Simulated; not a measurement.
# W2C4, RPBE: a self-consistent calculation at fixed positions

Program: an electronic-structure code (development build), plane waves with its own PAW datasets. The cell is a known structure type with other elements put in, at an estimated volume. It was generated, and needn't be a real material.

## Input

Lengths are in Å, energies in eV and positions fractional. Keys for the starting density, mixing and convergence are left out.

```yaml
crystal:
  lattice:
    - [1.27660044, 2.21113547, 0.0]
    - [-1.27660044, 2.21113547, 0.0]
    - [0.0, 0.0, 9.9781447]
  atoms:
    - { symbol: W, position: [0.33333, 0.33334, 0.25] }
    - { symbol: W, position: [0.66666, 0.66667, 0.75] }
    - { symbol: C, position: [0.33333, 0.33334, 0.6225] }
    - { symbol: C, position: [0.66666, 0.66667, 0.1225] }
    - { symbol: C, position: [0.33333, 0.33334, 0.8775] }
    - { symbol: C, position: [0.66667, 0.66667, 0.3775] }
kpoints:
  mp_grid: { grid: [8, 8, 2], shift: [0.0, 0.0, 0.0] }
magnetization:
  spin_polarized: false
scf:
  occupations: { method: fermi_dirac }
  lower_state_search: "off"
hamiltonian:
  pseudopotentials: { kind: paw }
  xc: rpbe
basis:
  ecutwfc: 420
```

## Result

- Free energy: -21784.2286 eV per cell, -3630.7048 eV per atom (its zero depends on the PAW datasets)
- Energy extrapolated to zero smearing: -21784.1568 eV per cell
- Valence electrons: 44
- k-points at the start of the run: 20
- Spin: not polarised

Electrons near each atom are the smooth valence density's integral over a sphere (radii in Å: W 1.40, C 1.06). The spheres may overlap, only waves up to 11 Å⁻¹ are summed, and the values aren't ionic charges.

| Atom | Electrons |
|---|---|
| W 1 | 14.85 |
| W 2 | 14.85 |
| C 3 | 4.07 |
| C 4 | 4.07 |
| C 5 | 4.07 |
| C 6 | 4.07 |

Long-wave Fourier components of the smooth valence density, as its integral over the cell times exp(-iG·r), in electrons:

| h k l | d, Å | Re | Im |
|---|---|---|---|
| 0 0 2 | 4.989 | -21.4 | 0.00 |
| 0 0 4 | 2.494 | 4.32 | 0.00 |
| 0 1 0 | 2.211 | -7.80 | 0.00 |
| 1 0 0 | 2.211 | -7.80 | 0.00 |
| 1 1 0 | 2.211 | -7.80 | 0.00 |
| 0 1 1 | 2.159 | -4.53 | 0.00 |
| 0 1 -1 | 2.159 | 4.53 | 0.00 |
| 1 0 1 | 2.159 | -4.53 | 0.00 |
| 1 0 -1 | 2.159 | 4.53 | 0.00 |
| 1 1 1 | 2.159 | 4.53 | 0.00 |
| 1 1 -1 | 2.159 | -4.53 | 0.00 |
| 0 1 2 | 2.022 | 4.10 | 0.00 |
| 0 1 -2 | 2.022 | 4.10 | 0.00 |
| 1 0 2 | 2.022 | 4.10 | 0.00 |

This state isn't known to be the ground state.
